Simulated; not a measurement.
# BeTe, PBE: a self-consistent calculation at fixed positions

Program: an electronic-structure code (development build), plane waves with its own PAW datasets. The cell is a known structure type with other elements put in, at an estimated volume. It was generated, and needn't be a real material.

## Input

Lengths are in Å, energies in eV and positions fractional. Keys for the starting density, mixing and convergence are left out.

```yaml
crystal:
  lattice:
    - [0.0, 2.926857, 2.926857]
    - [2.926857, 0.0, 2.926857]
    - [2.926857, 2.926857, 0.0]
  atoms:
    - { symbol: Be, position: [0.0, 0.0, 0.0] }
    - { symbol: Te, position: [0.25, 0.25, 0.25] }
kpoints:
  mp_grid: { grid: [5, 5, 5], shift: [0.0, 0.0, 0.0] }
magnetization:
  spin_polarized: false
scf:
  occupations: { method: fermi_dirac, width: 0.1411 }
  lower_state_search: "off"
hamiltonian:
  pseudopotentials: { kind: paw }
  xc: pbe
basis:
  ecutwfc: 420
```

## Result

- Free energy: -7073.3544 eV per cell, -3536.6772 eV per atom (its zero depends on the PAW datasets)
- Energy extrapolated to zero smearing: -7073.3544 eV per cell
- Valence electrons: 18
- k-points at the start of the run: 10
- Spin: not polarised

Electrons near each atom are the smooth valence density's integral over a sphere (radii in Å: Be 1.31, Te 1.40). The spheres may overlap, only waves up to 11 Å⁻¹ are summed, and the values aren't ionic charges.

| Atom | Electrons |
|---|---|
| Be 1 | 1.67 |
| Te 2 | 14.20 |

Long-wave Fourier components of the smooth valence density, as its integral over the cell times exp(-iG·r), in electrons:

| h k l | d, Å | Re | Im |
|---|---|---|---|
| 1 1 1 | 3.380 | 0.70 | 10.4 |
| 0 0 1 | 3.380 | 0.70 | -10.4 |
| 0 1 0 | 3.380 | 0.70 | -10.4 |
| 1 0 0 | 3.380 | 0.70 | -10.4 |
| 0 1 1 | 2.927 | -8.74 | 0.00 |
| 1 0 1 | 2.927 | -8.74 | 0.00 |
| 1 1 0 | 2.927 | -8.74 | 0.00 |
| 1 1 2 | 2.070 | 6.29 | 0.00 |
| 1 -1 0 | 2.070 | 6.29 | 0.00 |
| 0 1 -1 | 2.070 | 6.29 | 0.00 |
| 1 0 -1 | 2.070 | 6.29 | 0.00 |
| 1 2 1 | 2.070 | 6.29 | 0.00 |
| 2 1 1 | 2.070 | 6.29 | 0.00 |
| 0 2 1 | 1.765 | -0.09 | 4.95 |

This state isn't known to be the ground state.
